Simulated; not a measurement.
# Mn2Yb2As4, PBE +U: a self-consistent calculation at fixed positions

Program: an electronic-structure code (development build), plane waves with its own PAW datasets. The cell is a known structure type with other elements put in, at an estimated volume. It was generated, and needn't be a real material.

## Input

Lengths are in Å, energies in eV and positions fractional. Keys for the starting density, mixing and convergence are left out.

```yaml
crystal:
  lattice:
    - [3.84069252, 0.0, 0.0]
    - [0.0, 3.84069252, 0.0]
    - [0.0, 0.0, 9.73968417]
  atoms:
    - { symbol: Mn, position: [0.75, 0.25, 0.5], spin: 4.5 }
    - { symbol: Mn, position: [0.25, 0.75, 0.5], spin: -4.5 }
    - { symbol: Yb, position: [0.25, 0.25, 0.23624], spin: 1.0 }
    - { symbol: Yb, position: [0.75, 0.75, 0.76376], spin: -1.0 }
    - { symbol: As, position: [0.75, 0.25, 0.0] }
    - { symbol: As, position: [0.25, 0.75, 0.0] }
    - { symbol: As, position: [0.75, 0.75, 0.33484] }
    - { symbol: As, position: [0.25, 0.25, 0.66516] }
kpoints:
  mp_grid: { grid: [5, 5, 2], shift: [0.5, 0.5, 0.0] }
magnetization:
  spin_polarized: true
scf:
  occupations: { method: fermi_dirac }
hamiltonian:
  pseudopotentials: { kind: paw }
  xc: pbe
  hubbard:
    projectors: all-electron-ortho-atomic
    sites:
      - { species: Mn, l: d, u_eff: 3.45 }
      - { species: Yb, l: f, u_eff: 3.51 }
basis:
  ecutwfc: 420
```

## Result

- Free energy: -54813.0297 eV per cell, -6851.6287 eV per atom (its zero depends on the PAW datasets)
- Energy extrapolated to zero smearing: -54812.9848 eV per cell
- Valence electrons: 138
- k-points at the start of the run: 18
- Spin: collinear
- Total spin moment of the cell: about 0.0 μB

Electrons near each atom are the smooth valence density's integral over a sphere (radii in Å: Mn 1.40, Yb 1.40, As 1.40). The spheres may overlap, only waves up to 11 Å⁻¹ are summed, and the values aren't ionic charges. The spin moments are the program's own, from other spheres that don't overlap.

| Atom | Electrons | Spin moment, μB |
|---|---|---|
| Mn 1 | 14.54 | 3.87 |
| Mn 2 | 14.54 | -3.87 |
| Yb 3 | 22.26 | 0.00 |
| Yb 4 | 22.26 | 0.00 |
| As 5 | 14.10 | -0.03 |
| As 6 | 14.10 | 0.03 |
| As 7 | 14.49 | 0.00 |
| As 8 | 14.49 | 0.00 |

Long-wave Fourier components of the smooth valence density, as its integral over the cell times exp(-iG·r), in electrons:

| h k l | d, Å | Re | Im |
|---|---|---|---|
| 0 0 1 | 9.740 | -10.6 | 0.00 |
| 0 0 2 | 4.870 | -1.56 | 0.00 |
| 0 1 1 | 3.573 | -16.7 | 0.00 |
| 0 1 -1 | 3.573 | 16.7 | 0.00 |
| 1 0 1 | 3.573 | -16.7 | 0.00 |
| 1 0 -1 | 3.573 | 16.7 | 0.00 |
| 0 0 3 | 3.247 | 11.7 | 0.00 |
| 0 1 2 | 3.016 | -23.5 | 0.00 |
| 0 1 -2 | 3.016 | 23.5 | 0.00 |
| 1 0 2 | 3.016 | -23.5 | 0.00 |
| 1 0 -2 | 3.016 | 23.5 | 0.00 |
| 1 1 0 | 2.716 | -11.6 | 0.00 |
| 1 -1 0 | 2.716 | 11.6 | 0.00 |
| 1 1 1 | 2.616 | 6.10 | 0.00 |

This state isn't known to be the ground state.
